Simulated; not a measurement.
# NaPb3, PBE0: a self-consistent calculation at fixed positions

Program: an electronic-structure code (development build), plane waves with its own PAW datasets. The cell matches entry 1539524 of the Crystallography Open Database, at 1.016 times its volume per atom.

## Input

Lengths are in Å, energies in eV and positions fractional. Keys for the starting density, mixing and convergence are left out.

```yaml
crystal:
  lattice:
    - [4.910127, 0.0, 0.0]
    - [0.0, 4.910127, 0.0]
    - [0.0, 0.0, 4.910127]
  atoms:
    - { symbol: Na, position: [0.0, 0.0, 0.0] }
    - { symbol: Pb, position: [0.0, 0.5, 0.5] }
    - { symbol: Pb, position: [0.5, 0.0, 0.5] }
    - { symbol: Pb, position: [0.5, 0.5, 0.0] }
kpoints:
  mp_grid: { grid: [2, 2, 2], shift: [0, 0, 0] }
magnetization:
  spin_polarized: false
scf:
  occupations: { method: fermi_dirac, width: 0.0443 }
hamiltonian:
  pseudopotentials: { kind: paw }
  xc: pbe0
basis:
  ecutwfc: 420
```

## Result

The hybrid ran on the mesh above. Its free energy and density were then corrected to a 4×4×4 mesh, by adding the change that a PBE run showed between the two meshes.

- Free energy: -37207.8391 eV per cell, -9301.9598 eV per atom (its zero depends on the PAW datasets)
- Valence electrons: 51
- k-points at the start of the run: 4
- Spin: not polarised

Electrons near each atom are the smooth valence density's integral over a sphere (radii in Å: Na 1.40, Pb 1.40). The spheres may overlap, only waves up to 11 Å⁻¹ are summed, and the values aren't ionic charges.

| Atom | Electrons |
|---|---|
| Na 1 | 8.27 |
| Pb 2 | 11.96 |
| Pb 3 | 11.96 |
| Pb 4 | 11.96 |

Long-wave Fourier components of the smooth valence density, as its integral over the cell times exp(-iG·r), in electrons:

| h k l | d, Å | Re | Im |
|---|---|---|---|
| 0 0 1 | 4.910 | -2.97 | 0.00 |
| 0 1 0 | 4.910 | -2.97 | 0.00 |
| 1 0 0 | 4.910 | -2.97 | 0.00 |
| 0 1 1 | 3.472 | -1.58 | 0.00 |
| 0 1 -1 | 3.472 | -1.58 | 0.00 |
| 1 0 1 | 3.472 | -1.58 | 0.00 |
| 1 0 -1 | 3.472 | -1.58 | 0.00 |
| 1 1 0 | 3.472 | -1.58 | 0.00 |
| 1 -1 0 | 3.472 | -1.58 | 0.00 |
| 1 1 1 | 2.835 | 27.5 | 0.00 |
| 1 1 -1 | 2.835 | 27.5 | 0.00 |
| 1 -1 1 | 2.835 | 27.5 | 0.00 |
| 1 -1 -1 | 2.835 | 27.5 | 0.00 |
| 0 0 2 | 2.455 | 23.6 | 0.00 |

This state isn't known to be the ground state.
